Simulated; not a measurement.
# Li4Zn2Sn2Se8, r2SCAN: a self-consistent calculation at fixed positions

Program: an electronic-structure code (development build), plane waves with its own PAW datasets. The cell is strained, with displaced atoms. It was generated, and needn't be a real material.

## Input

Lengths are in Å, energies in eV and positions fractional. Keys for the starting density, mixing and convergence are left out.

```yaml
crystal:
  lattice:
    - [6.616519, -0.019797, 0.031484]
    - [-0.02082, 6.954466, -0.026812]
    - [0.032015, -0.031723, 8.215167]
  atoms:
    - { symbol: Li, position: [0.368073, 0.143941, 0.3572] }
    - { symbol: Li, position: [0.867867, 0.845399, 0.856551] }
    - { symbol: Li, position: [0.380042, 0.668265, 0.093695] }
    - { symbol: Li, position: [0.862494, 0.344182, 0.591716] }
    - { symbol: Zn, position: [0.376898, 0.6663, 0.607368] }
    - { symbol: Zn, position: [0.863936, 0.317868, 0.118515] }
    - { symbol: Sn, position: [0.860427, 0.831164, 0.356429] }
    - { symbol: Sn, position: [0.361695, 0.168561, 0.851927] }
    - { symbol: Se, position: [0.497123, 0.832654, 0.358509] }
    - { symbol: Se, position: [0.997938, 0.183451, 0.855187] }
    - { symbol: Se, position: [0.485556, 0.342957, 0.608224] }
    - { symbol: Se, position: [0.98762, 0.655475, 0.119571] }
    - { symbol: Se, position: [0.4901, 0.836796, 0.863619] }
    - { symbol: Se, position: [0.982942, 0.157445, 0.345827] }
    - { symbol: Se, position: [0.999136, 0.68045, 0.598415] }
    - { symbol: Se, position: [0.495764, 0.322132, 0.112965] }
kpoints:
  mp_grid: { grid: [3, 3, 3], shift: [0.5, 0.5, 0.5] }
magnetization:
  spin_polarized: false
scf:
  occupations: { method: fermi_dirac }
  lower_state_search: "off"
hamiltonian:
  pseudopotentials: { kind: paw }
  xc: r2scan
basis:
  ecutwfc: 500
```

## Result

- Free energy: -63388.5883 eV per cell, -3961.7868 eV per atom (its zero depends on the PAW datasets)
- Energy extrapolated to zero smearing: -63388.5883 eV per cell
- Valence electrons: 192
- k-points at the start of the run: 14
- Spin: not polarised

Electrons near each atom are the smooth valence density's integral over a sphere (radii in Å: Li 1.40, Zn 1.40, Sn 1.40, Se 1.40). The spheres may overlap, only waves up to 11 Å⁻¹ are summed, and the values aren't ionic charges.

| Atom | Electrons |
|---|---|
| Li 1 | 2.90 |
| Li 2 | 2.76 |
| Li 3 | 2.87 |
| Li 4 | 2.80 |
| Zn 5 | 11.27 |
| Zn 6 | 11.35 |
| Sn 7 | 12.50 |
| Sn 8 | 12.38 |
| Se 9 | 15.22 |
| Se 10 | 15.19 |
| Se 11 | 15.18 |
| Se 12 | 15.16 |
| Se 13 | 15.18 |
| Se 14 | 15.25 |
| Se 15 | 15.18 |
| Se 16 | 15.12 |

Long-wave Fourier components of the smooth valence density, as the integral over the cell of the density times exp(-iG·r), in electrons:

| h k l | d, Å | Re | Im |
|---|---|---|---|
| 0 0 1 | 8.215 | -1.27 | -3.17 |
| 0 1 0 | 6.954 | 2.22 | -0.63 |
| 1 0 0 | 6.616 | -0.92 | 0.95 |
| 0 1 -1 | 5.328 | -2.48 | -22.4 |
| 0 1 1 | 5.288 | 4.09 | -24.6 |
| 1 0 1 | 5.175 | 22.2 | -16.8 |
| 1 0 -1 | 5.131 | -20.7 | 18.0 |
| 1 -1 0 | 4.808 | 1.24 | 1.12 |
| 1 1 0 | 4.779 | -1.28 | 0.17 |
| 1 -1 1 | 4.170 | -8.89 | -4.40 |
| 1 1 1 | 4.133 | -6.71 | -11.8 |
| 1 1 -1 | 4.129 | -11.4 | -9.66 |
| 1 -1 -1 | 4.128 | -9.77 | -7.49 |
| 0 0 2 | 4.107 | -4.07 | -0.09 |

This state isn't known to be the ground state.
